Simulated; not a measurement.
# LuO6RuSr2, r2SCAN +U: a self-consistent calculation at fixed positions

Program: an electronic-structure code (development build), plane waves with its own PAW datasets. The cell is a known structure type with other elements put in, at an estimated volume. It was generated, and needn't be a real material.

## Input

Lengths are in Å, energies in eV and positions fractional. Keys for the starting density, mixing and convergence are left out.

```yaml
crystal:
  lattice:
    - [0.0, 4.041723, 4.041723]
    - [4.041723, 0.0, 4.041723]
    - [4.041723, 4.041723, 0.0]
  atoms:
    - { symbol: Lu, position: [0.0, 0.0, 0.0] }
    - { symbol: O, position: [0.7369, 0.2631, 0.2631] }
    - { symbol: O, position: [0.2631, 0.7369, 0.2631] }
    - { symbol: O, position: [0.2631, 0.7369, 0.7369] }
    - { symbol: O, position: [0.7369, 0.2631, 0.7369] }
    - { symbol: O, position: [0.2631, 0.2631, 0.7369] }
    - { symbol: O, position: [0.7369, 0.7369, 0.2631] }
    - { symbol: Ru, position: [0.5, 0.5, 0.5] }
    - { symbol: Sr, position: [0.25, 0.25, 0.25] }
    - { symbol: Sr, position: [0.75, 0.75, 0.75] }
kpoints:
  mp_grid: { grid: [4, 4, 4], shift: [0.0, 0.0, 0.0] }
magnetization:
  spin_polarized: true
scf:
  occupations: { method: fermi_dirac }
hamiltonian:
  pseudopotentials: { kind: paw }
  xc: r2scan
  hubbard:
    projectors: atomic
    sites: [{ species: Ru, l: d, u_eff: 3.84 }]
    double_counting: amf
basis:
  ecutwfc: 500
```

## Result

- Free energy: -31167.9436 eV per cell, -3116.7944 eV per atom (its zero depends on the PAW datasets)
- Energy extrapolated to zero smearing: -31167.9425 eV per cell
- Valence electrons: 97
- k-points at the start of the run: 8
- Spin: collinear
- Total spin moment of the cell: about 3.0 μB

Electrons near each atom are the smooth valence density's integral over a sphere (radii in Å: Lu 1.40, O 0.95, Ru 1.40, Sr 1.40). The spheres may overlap, only waves up to 11 Å⁻¹ are summed, and the values aren't ionic charges. The spin moments are the program's own, from other spheres that don't overlap.

| Atom | Electrons | Spin moment, μB |
|---|---|---|
| Lu 1 | 23.48 | 0.02 |
| O 2 | 5.78 | 0.12 |
| O 3 | 5.78 | 0.12 |
| O 4 | 5.78 | 0.12 |
| O 5 | 5.78 | 0.12 |
| O 6 | 5.78 | 0.12 |
| O 7 | 5.78 | 0.12 |
| Ru 8 | 16.16 | 1.51 |
| Sr 9 | 7.99 | 0.01 |
| Sr 10 | 7.99 | 0.01 |

Eigenvalues of the Hubbard occupation matrices (spin up; spin down):

- Ru 8 4d: 0.66 0.66 0.99 0.99 0.99; 0.49 0.49 0.49 0.67 0.67

Long-wave Fourier components of the smooth valence density, as the integral over the cell of the density times exp(-iG·r), in electrons:

| h k l | d, Å | Re | Im |
|---|---|---|---|
| 0 0 1 | 4.667 | 5.77 | 0.00 |
| 0 1 0 | 4.667 | 5.77 | 0.00 |
| 1 0 0 | 4.667 | 5.77 | 0.00 |
| 1 1 1 | 4.667 | 5.77 | 0.00 |
| 0 1 1 | 4.042 | 29.6 | 0.00 |
| 1 0 1 | 4.042 | 29.6 | 0.00 |
| 1 1 0 | 4.042 | 29.6 | 0.00 |
| 0 1 -1 | 2.858 | 25.8 | 0.00 |
| 1 0 -1 | 2.858 | 25.8 | 0.00 |
| 1 1 2 | 2.858 | 25.8 | 0.00 |
| 1 -1 0 | 2.858 | 25.8 | 0.00 |
| 1 2 1 | 2.858 | 25.8 | 0.00 |
| 2 1 1 | 2.858 | 25.8 | 0.00 |
| 1 1 -1 | 2.437 | 8.09 | 0.00 |

This state isn't known to be the ground state.
